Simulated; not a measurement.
# SeRb2Cl6, r2SCAN: a self-consistent calculation at fixed positions

Program: an electronic-structure code (development build), plane waves with its own PAW datasets. The cell is a known structure type with other elements put in, then strained and with its atoms displaced. It was generated, and needn't be a real material.

## Input

Lengths are in Å, energies in eV and positions fractional. Keys for the starting density, mixing and convergence are left out.

```yaml
crystal:
  lattice:
    - [0.094051, 7.078936, 0.105944]
    - [7.135409, 0.094051, 0.010385]
    - [3.607387, 3.511579, -5.004104]
  atoms:
    - { symbol: Se, position: [0.044456, 0.997401, 0.995605] }
    - { symbol: Rb, position: [0.2595, 0.710367, 0.499758] }
    - { symbol: Rb, position: [0.709937, 0.23075, 0.532045] }
    - { symbol: Cl, position: [0.254141, 0.248498, 0.474634] }
    - { symbol: Cl, position: [0.750351, 0.737766, 0.464616] }
    - { symbol: Cl, position: [0.307156, 0.280486, 0.932276] }
    - { symbol: Cl, position: [0.252037, 0.734759, 0.039716] }
    - { symbol: Cl, position: [0.777286, 0.773689, 0.919803] }
    - { symbol: Cl, position: [0.735591, 0.233269, 0.084399] }
kpoints:
  mp_grid: { grid: [3, 3, 4], shift: [0.0, 0.5, 0.0] }
magnetization:
  spin_polarized: false
scf:
  occupations: { method: fermi_dirac, width: 0.0331 }
  lower_state_search: "off"
hamiltonian:
  pseudopotentials: { kind: paw }
  xc: r2scan
basis:
  ecutwfc: 500
```

## Result

- Free energy: -18545.5589 eV per cell, -2060.6177 eV per atom (its zero depends on the PAW datasets)
- Energy extrapolated to zero smearing: -18545.5589 eV per cell
- Valence electrons: 76
- k-points at the start of the run: 19
- Spin: not polarised

Electrons near each atom are the smooth valence density's integral over a sphere (radii in Å: Se 1.40, Rb 1.40, Cl 1.28). The spheres may overlap, only waves up to 11 Å⁻¹ are summed, and the values aren't ionic charges.

| Atom | Electrons |
|---|---|
| Se 1 | 14.55 |
| Rb 2 | 7.45 |
| Rb 3 | 7.47 |
| Cl 4 | 6.12 |
| Cl 5 | 6.15 |
| Cl 6 | 6.14 |
| Cl 7 | 6.16 |
| Cl 8 | 6.11 |
| Cl 9 | 6.13 |

Long-wave Fourier components of the smooth valence density, as the integral over the cell of the density times exp(-iG·r), in electrons:

| h k l | d, Å | Re | Im |
|---|---|---|---|
| 1 0 0 | 5.881 | 9.46 | -3.54 |
| 0 1 0 | 5.837 | 12.5 | -0.02 |
| 0 1 1 | 5.824 | 14.7 | 1.29 |
| 1 0 1 | 5.719 | 14.1 | -3.70 |
| 1 1 1 | 5.091 | 10.6 | -6.18 |
| 0 0 1 | 5.061 | 9.58 | 0.37 |
| 1 -1 0 | 4.958 | 11.0 | -3.75 |
| 1 1 0 | 3.631 | 13.0 | 4.43 |
| 1 -1 -1 | 3.576 | 11.5 | -8.82 |
| 0 2 1 | 3.567 | 12.3 | 6.22 |
| 1 1 2 | 3.548 | 12.7 | -14.0 |
| 2 0 1 | 3.537 | 11.7 | -0.47 |
| 1 -1 1 | 3.508 | 12.6 | 0.68 |
| 1 2 1 | 3.082 | 11.1 | -2.38 |

This state isn't known to be the ground state.
